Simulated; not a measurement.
# La2Ge4Si2Li, r2SCAN: a self-consistent calculation at fixed positions

Program: an electronic-structure code (development build), plane waves with its own PAW datasets. The cell is disordered. It was generated, and needn't be a real material.

## Input

Lengths are in Å, energies in eV and positions fractional. Keys for the starting density, mixing and convergence are left out.

```yaml
crystal:
  lattice:
    - [5.823472, 0.766824, 0.673085]
    - [0.693465, 5.419709, 0.012171]
    - [-0.330478, -0.191298, 6.639206]
  atoms:
    - { symbol: La, position: [0.324632, 0.486235, 0.687092] }
    - { symbol: La, position: [0.524831, 0.912084, 0.355045] }
    - { symbol: Ge, position: [0.292542, 0.005169, 0.901605] }
    - { symbol: Ge, position: [0.149019, 0.613518, 0.259482] }
    - { symbol: Ge, position: [0.805395, 0.146841, 0.794818] }
    - { symbol: Ge, position: [0.985311, 0.249845, 0.459551] }
    - { symbol: Si, position: [0.942396, 0.035671, 0.134902] }
    - { symbol: Si, position: [0.533585, 0.357785, 0.092059] }
    - { symbol: Li, position: [0.774583, 0.678088, 0.763403] }
kpoints:
  mp_grid: { grid: [3, 4, 3], shift: [0.5, 0.0, 0.5] }
magnetization:
  spin_polarized: false
scf:
  occupations: { method: gaussian, width: 0.1944 }
  lower_state_search: "off"
hamiltonian:
  pseudopotentials: { kind: paw }
  xc: r2scan
basis:
  ecutwfc: 500
```

## Result

- Free energy: -31224.3359 eV per cell, -3469.3707 eV per atom (its zero depends on the PAW datasets)
- Energy extrapolated to zero smearing: -31224.2808 eV per cell
- Valence electrons: 89
- k-points at the start of the run: 19
- Spin: not polarised

Electrons near each atom are the smooth valence density's integral over a sphere (radii in Å: La 1.40, Ge 1.40, Si 1.40, Li 1.40). The spheres may overlap, only waves up to 11 Å⁻¹ are summed, and the values aren't ionic charges.

| Atom | Electrons |
|---|---|
| La 1 | 8.30 |
| La 2 | 8.21 |
| Ge 3 | 12.88 |
| Ge 4 | 12.92 |
| Ge 5 | 13.02 |
| Ge 6 | 12.93 |
| Si 7 | 3.43 |
| Si 8 | 3.27 |
| Li 9 | 2.62 |

Long-wave Fourier components of the smooth valence density, as its integral over the cell times exp(-iG·r), in electrons:

| h k l | d, Å | Re | Im |
|---|---|---|---|
| 0 0 1 | 6.630 | -2.84 | 3.38 |
| 1 0 0 | 5.704 | 9.47 | -11.1 |
| 0 1 0 | 5.278 | 9.10 | -11.6 |
| 1 1 0 | 4.490 | 7.90 | -2.93 |
| 1 0 1 | 4.486 | -16.5 | -9.22 |
| 0 1 -1 | 4.233 | -2.43 | -5.69 |
| 1 0 -1 | 4.178 | -0.21 | 1.58 |
| 0 1 1 | 4.033 | 24.0 | 14.8 |
| 1 1 1 | 3.742 | 9.73 | 11.5 |
| 1 1 -1 | 3.694 | -2.59 | -6.13 |
| 1 -1 0 | 3.457 | -16.8 | 17.1 |
| 0 0 2 | 3.315 | -12.5 | 20.2 |
| 1 -1 1 | 3.166 | 2.58 | -10.3 |
| 1 -1 -1 | 2.974 | -1.77 | -26.3 |

This state isn't known to be the ground state.
